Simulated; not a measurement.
# Ba2Ge2Ag4Se8, a composed functional: a self-consistent calculation at fixed positions

Program: an electronic-structure code (development build), plane waves with its own PAW datasets. The cell is a slab in vacuum. It was generated, and needn't be a real material.

## Input

Lengths are in Å, energies in eV and positions fractional. Keys for the starting density, mixing and convergence are left out.

```yaml
crystal:
  lattice:
    - [6.343804, 0.0, 0.0]
    - [-1.108856, -6.363187, 0.0]
    - [0.0, 0.0, 25.18152251]
  atoms:
    - { symbol: Ba, position: [0.379772, 0.60378, 0.45728245] }
    - { symbol: Ba, position: [0.875017, 0.156449, 0.6594081] }
    - { symbol: Ge, position: [0.843919, 0.108872, 0.45372999] }
    - { symbol: Ge, position: [0.401542, 0.612258, 0.65554507] }
    - { symbol: Ag, position: [0.850932, 0.561662, 0.35648122] }
    - { symbol: Ag, position: [0.304173, 0.032809, 0.55982607] }
    - { symbol: Ag, position: [0.439597, 0.143967, 0.35003248] }
    - { symbol: Ag, position: [0.927314, 0.641348, 0.56246991] }
    - { symbol: Se, position: [0.205945, 0.429404, 0.33754909] }
    - { symbol: Se, position: [0.715194, 0.926276, 0.53225128] }
    - { symbol: Se, position: [0.25798, 0.077417, 0.47690422] }
    - { symbol: Se, position: [0.717122, 0.610125, 0.65935873] }
    - { symbol: Se, position: [0.817874, 0.464573, 0.45254743] }
    - { symbol: Se, position: [0.316787, 0.994159, 0.66245091] }
    - { symbol: Se, position: [0.692306, 0.963967, 0.3801667] }
    - { symbol: Se, position: [0.181169, 0.458213, 0.57985715] }
kpoints:
  mp_grid: { grid: [3, 3, 1], shift: [0.0, 0.0, 0.0] }
magnetization:
  spin_polarized: false
scf:
  occupations: { method: fermi_dirac }
  lower_state_search: "off"
hamiltonian:
  pseudopotentials: { kind: paw }
  xc:
    exchange: { pbe: { weight: 1.0, kappa: 0.727, mu: 0.1195 } }
    correlation: pbe
efield:
  axis: 3
  dipole_correction: true
basis:
  ecutwfc: 420
```

## Result

- Free energy: -93547.4784 eV per cell, -5846.7174 eV per atom (its zero depends on the PAW datasets)
- Energy extrapolated to zero smearing: -93547.3573 eV per cell
- Valence electrons: 252
- k-points at the start of the run: 5
- Spin: not polarised

Electrons near each atom are the smooth valence density's integral over a sphere (radii in Å: Ba 1.40, Ge 1.40, Ag 1.40, Se 1.40). The spheres may overlap, only waves up to 11 Å⁻¹ are summed, and the values aren't ionic charges.

| Atom | Electrons |
|---|---|
| Ba 1 | 7.35 |
| Ba 2 | 7.32 |
| Ge 3 | 13.12 |
| Ge 4 | 13.27 |
| Ag 5 | 17.94 |
| Ag 6 | 18.33 |
| Ag 7 | 18.10 |
| Ag 8 | 18.25 |
| Se 9 | 14.89 |
| Se 10 | 15.06 |
| Se 11 | 15.28 |
| Se 12 | 15.39 |
| Se 13 | 15.10 |
| Se 14 | 14.98 |
| Se 15 | 15.29 |
| Se 16 | 15.27 |

Long-wave Fourier components of the smooth valence density, as its integral over the cell times exp(-iG·r), in electrons:

| h k l | d, Å | Re | Im |
|---|---|---|---|
| 0 0 1 | 25.181 | -191 | 3.61 |
| 0 0 2 | 12.591 | 57.9 | -3.67 |
| 0 0 3 | 8.394 | 43.8 | 3.38 |
| 0 1 0 | 6.363 | 0.98 | 0.93 |
| 0 0 4 | 6.295 | -52.9 | -8.67 |
| 1 0 0 | 6.250 | -1.50 | 1.94 |
| 0 1 1 | 6.169 | -32.2 | 2.16 |
| 0 1 -1 | 6.169 | 18.0 | -3.61 |
| 1 0 1 | 6.066 | 8.72 | -7.27 |
| 1 0 -1 | 6.066 | -19.2 | -1.37 |
| 0 1 2 | 5.679 | 51.1 | 0.14 |
| 0 1 -2 | 5.679 | -11.7 | -0.77 |
| 1 0 2 | 5.598 | -8.17 | 7.24 |
| 1 0 -2 | 5.598 | 44.9 | 8.10 |

This state isn't known to be the ground state.
